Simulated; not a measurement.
# SnMnO6, PBE +U: a self-consistent calculation at fixed positions

Program: an electronic-structure code (development build), plane waves with its own PAW datasets. The cell is a known structure type with other elements put in, then strained and with its atoms displaced. It was generated, and needn't be a real material.

## Input

Lengths are in Å, energies in eV and positions fractional. Keys for the starting density, mixing and convergence are left out.

```yaml
crystal:
  lattice:
    - [2.48996, 4.305437, 0.333567]
    - [-2.450688, 4.282764, 0.120916]
    - [0.172124, -2.634192, 4.063157]
  atoms:
    - { symbol: Sn, position: [0.96942, 0.033371, 0.016271] }
    - { symbol: Mn, position: [0.43762, 0.528802, 0.460408] }
    - { symbol: O, position: [0.439409, 0.838387, 0.304069] }
    - { symbol: O, position: [0.030681, 0.397004, 0.204698] }
    - { symbol: O, position: [0.830265, 0.002648, 0.282377] }
    - { symbol: O, position: [0.642061, 0.200539, 0.761689] }
    - { symbol: O, position: [0.93389, 0.606196, 0.712728] }
    - { symbol: O, position: [0.170588, 0.990631, 0.746385] }
kpoints:
  mp_grid: { grid: [4, 5, 4], shift: [0.5, 0.5, 0.5] }
magnetization:
  spin_polarized: true
scf:
  occupations: { method: fermi_dirac }
hamiltonian:
  pseudopotentials: { kind: paw }
  xc: pbe
  hubbard:
    projectors: all-electron-ortho-atomic
    sites:
      - { species: Mn, l: d, u_eff: 6.42 }
      - { species: O, l: p, u_eff: 0.0 }
    v: [{ species: [Mn, O], l: [d, p], v: 1.02, r_cut: 2.404 }]
basis:
  ecutwfc: 420
```

## Result

- Free energy: -13306.4197 eV per cell, -1663.3025 eV per atom (its zero depends on the PAW datasets)
- Energy extrapolated to zero smearing: -13306.3517 eV per cell
- Valence electrons: 65
- k-points at the start of the run: 40
- Spin: collinear
- Total spin moment of the cell: about -1.0 μB

Electrons near each atom are the smooth valence density's integral over a sphere (radii in Å: Sn 1.40, Mn 1.40, O 0.95). The spheres may overlap, only waves up to 11 Å⁻¹ are summed, and the values aren't ionic charges. The spin moments are the program's own, from other spheres that don't overlap.

| Atom | Electrons | Spin moment, μB |
|---|---|---|
| Sn 1 | 15.02 | -0.06 |
| Mn 2 | 14.02 | 3.85 |
| O 3 | 5.40 | -0.94 |
| O 4 | 5.69 | -0.68 |
| O 5 | 5.60 | -0.69 |
| O 6 | 5.70 | -0.70 |
| O 7 | 5.40 | -1.01 |
| O 8 | 5.58 | -0.80 |

Long-wave Fourier components of the smooth valence density, as its integral over the cell times exp(-iG·r), in electrons:

| h k l | d, Å | Re | Im |
|---|---|---|---|
| 1 0 0 | 4.213 | 5.63 | 0.58 |
| 0 0 1 | 4.185 | -3.75 | -3.50 |
| 0 1 0 | 4.012 | 4.43 | -0.24 |
| 1 1 -1 | 3.922 | 1.49 | -1.93 |
| 1 1 0 | 3.723 | 18.2 | 0.65 |
| 0 1 -1 | 3.564 | 14.7 | -8.03 |
| 1 0 -1 | 3.339 | 19.9 | 2.72 |
| 1 0 1 | 2.700 | 16.1 | 6.61 |
| 0 1 1 | 2.502 | 16.0 | -4.62 |
| 2 1 -1 | 2.469 | 5.32 | 6.01 |
| 1 2 -1 | 2.465 | 3.31 | -2.83 |
| 1 -1 0 | 2.463 | 6.38 | 7.82 |
| 1 1 -2 | 2.411 | 15.9 | -4.82 |
| 1 1 1 | 2.273 | -4.13 | -1.89 |

This state isn't known to be the ground state.
